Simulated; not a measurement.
# Sm2Se6Yb2, r2SCAN: a self-consistent calculation at fixed positions

Program: an electronic-structure code (development build), plane waves with its own PAW datasets. The cell matches entry 1532904 of the Crystallography Open Database, at 1.011 times its volume per atom.

## Input

Lengths are in Å, energies in eV and positions fractional. Keys for the starting density, mixing and convergence are left out.

```yaml
crystal:
  lattice:
    - [3.992952, 0.0, 0.0]
    - [1.996476, -6.544506, 0.0]
    - [0.0, 0.0, -9.897059]
  atoms:
    - { symbol: Sm, position: [0.7494, 0.5012, 0.75] }
    - { symbol: Sm, position: [0.2506, 0.4988, 0.25] }
    - { symbol: Se, position: [0.35482, 0.29036, 0.93481] }
    - { symbol: Se, position: [0.64518, 0.70964, 0.43481] }
    - { symbol: Se, position: [0.64518, 0.70964, 0.06519] }
    - { symbol: Se, position: [0.35482, 0.29036, 0.56519] }
    - { symbol: Se, position: [0.09061, 0.81878, 0.75] }
    - { symbol: Se, position: [0.90939, 0.18122, 0.25] }
    - { symbol: Yb, position: [0.0, 0.0, 0.0] }
    - { symbol: Yb, position: [0.0, 0.0, 0.5] }
kpoints:
  mp_grid: { grid: [5, 3, 2], shift: [0.5, 0.0, 0.0] }
magnetization:
  spin_polarized: false
scf:
  occupations: { method: fermi_dirac }
  lower_state_search: standard
hamiltonian:
  pseudopotentials: { kind: paw }
  xc: r2scan
basis:
  ecutwfc: 500
```

## Result

- Free energy: -77006.0763 eV per cell, -7700.6076 eV per atom (its zero depends on the PAW datasets)
- Energy extrapolated to zero smearing: -77005.7046 eV per cell
- Valence electrons: 176
- k-points at the start of the run: 16 (the crystal's symmetry wasn't imposed)
- Spin: not polarised

Electrons near each atom are the smooth valence density's integral over a sphere (radii in Å: Sm 1.40, Se 1.40, Yb 1.40). The spheres may overlap, only waves up to 11 Å⁻¹ are summed, and the values aren't ionic charges.

| Atom | Electrons |
|---|---|
| Sm 1 | 13.55 |
| Sm 2 | 13.55 |
| Se 3 | 15.10 |
| Se 4 | 15.09 |
| Se 5 | 15.10 |
| Se 6 | 15.09 |
| Se 7 | 15.19 |
| Se 8 | 15.19 |
| Yb 9 | 22.01 |
| Yb 10 | 22.01 |

Long-wave Fourier components of the smooth valence density, as its integral over the cell times exp(-iG·r), in electrons:

| h k l | d, Å | Re | Im |
|---|---|---|---|
| 0 1 0 | 6.545 | 13.8 | 0.00 |
| 0 1 1 | 5.459 | -4.11 | 0.00 |
| 0 1 -1 | 5.459 | 4.11 | 0.00 |
| 0 0 2 | 4.949 | 26.2 | 0.00 |
| 0 1 2 | 3.947 | 39.5 | 0.00 |
| 0 1 -2 | 3.947 | 39.5 | 0.00 |
| 1 0 0 | 3.819 | 27.3 | 0.00 |
| 1 1 0 | 3.819 | 27.3 | 0.00 |
| 1 0 1 | 3.563 | 8.47 | 0.00 |
| 1 0 -1 | 3.563 | -8.47 | 0.00 |
| 1 1 1 | 3.563 | -8.47 | 0.00 |
| 1 1 -1 | 3.563 | 8.47 | 0.00 |
| 0 2 0 | 3.272 | -2.35 | 0.00 |
| 0 2 1 | 3.107 | -25.4 | 0.00 |

This state isn't known to be the ground state.
